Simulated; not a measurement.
# CeOs2Si2, PBE +U: a self-consistent calculation at fixed positions

Program: an electronic-structure code (development build), plane waves with its own PAW datasets. The cell is a known structure type with other elements put in, then strained and with its atoms displaced. It was generated, and needn't be a real material.

## Input

Lengths are in Å, energies in eV and positions fractional. Keys for the starting density, mixing and convergence are left out.

```yaml
crystal:
  lattice:
    - [-0.004452, 4.006823, 0.062315]
    - [4.162092, -0.004452, 0.093674]
    - [1.962311, 1.923679, -4.883989]
  atoms:
    - { symbol: Ce, position: [0.960336, 0.948878, 0.02098] }
    - { symbol: Os, position: [0.728883, 0.201587, 0.507708] }
    - { symbol: Os, position: [0.223802, 0.730882, 0.49945] }
    - { symbol: Si, position: [0.377365, 0.35586, 0.219232] }
    - { symbol: Si, position: [0.675954, 0.583536, 0.783406] }
kpoints:
  mp_grid: { grid: [5, 5, 4], shift: [0.0, 0.5, 0.5] }
magnetization:
  spin_polarized: true
scf:
  occupations: { method: fermi_dirac }
hamiltonian:
  pseudopotentials: { kind: paw }
  xc: pbe
  hubbard:
    projectors: all-electron-ortho-atomic
    sites: [{ species: Ce, l: f, u_eff: 4.83 }]
basis:
  ecutwfc: 420
```

## Result

- Free energy: -30617.0977 eV per cell, -6123.4195 eV per atom (its zero depends on the PAW datasets)
- Energy extrapolated to zero smearing: -30617.0432 eV per cell
- Valence electrons: 52
- k-points at the start of the run: 50
- Spin: collinear
- Total spin moment of the cell: about 1.0 μB

Electrons near each atom are the smooth valence density's integral over a sphere (radii in Å: Ce 1.40, Os 1.40, Si 1.40). The spheres may overlap, only waves up to 11 Å⁻¹ are summed, and the values aren't ionic charges. The spin moments are the program's own, from other spheres that don't overlap.

| Atom | Electrons | Spin moment, μB |
|---|---|---|
| Ce 1 | 9.50 | 0.92 |
| Os 2 | 15.03 | -0.01 |
| Os 3 | 15.13 | -0.01 |
| Si 4 | 4.10 | 0.00 |
| Si 5 | 4.30 | 0.00 |

Eigenvalues of the Hubbard occupation matrices (spin up; spin down):

- Ce 1 4f: 0.01 0.01 0.01 0.01 0.01 0.01 0.96; 0.01 0.01 0.01 0.01 0.01 0.01 0.01

Long-wave Fourier components of the smooth valence density, as its integral over the cell times exp(-iG·r), in electrons:

| h k l | d, Å | Re | Im |
|---|---|---|---|
| 0 0 1 | 4.956 | -16.6 | -0.51 |
| 0 1 0 | 3.900 | 5.48 | 2.00 |
| 0 1 1 | 3.773 | 1.98 | 0.39 |
| 1 0 0 | 3.755 | 4.44 | 1.99 |
| 1 0 1 | 3.674 | 2.11 | 1.19 |
| 1 -1 0 | 2.890 | -11.3 | 0.05 |
| 1 1 1 | 2.880 | -10.7 | -4.02 |
| 0 1 -1 | 2.647 | 2.15 | 1.28 |
| 1 0 -1 | 2.589 | 4.15 | 1.13 |
| 1 1 0 | 2.551 | 16.6 | 7.10 |
| 0 1 2 | 2.531 | 4.35 | 0.39 |
| 1 0 2 | 2.511 | 4.40 | -0.01 |
| 1 -1 1 | 2.507 | 18.0 | -2.03 |
| 1 -1 -1 | 2.486 | 17.5 | -0.37 |

This state isn't known to be the ground state. An open f shell has many self-consistent states, and a run often ends in a higher one.
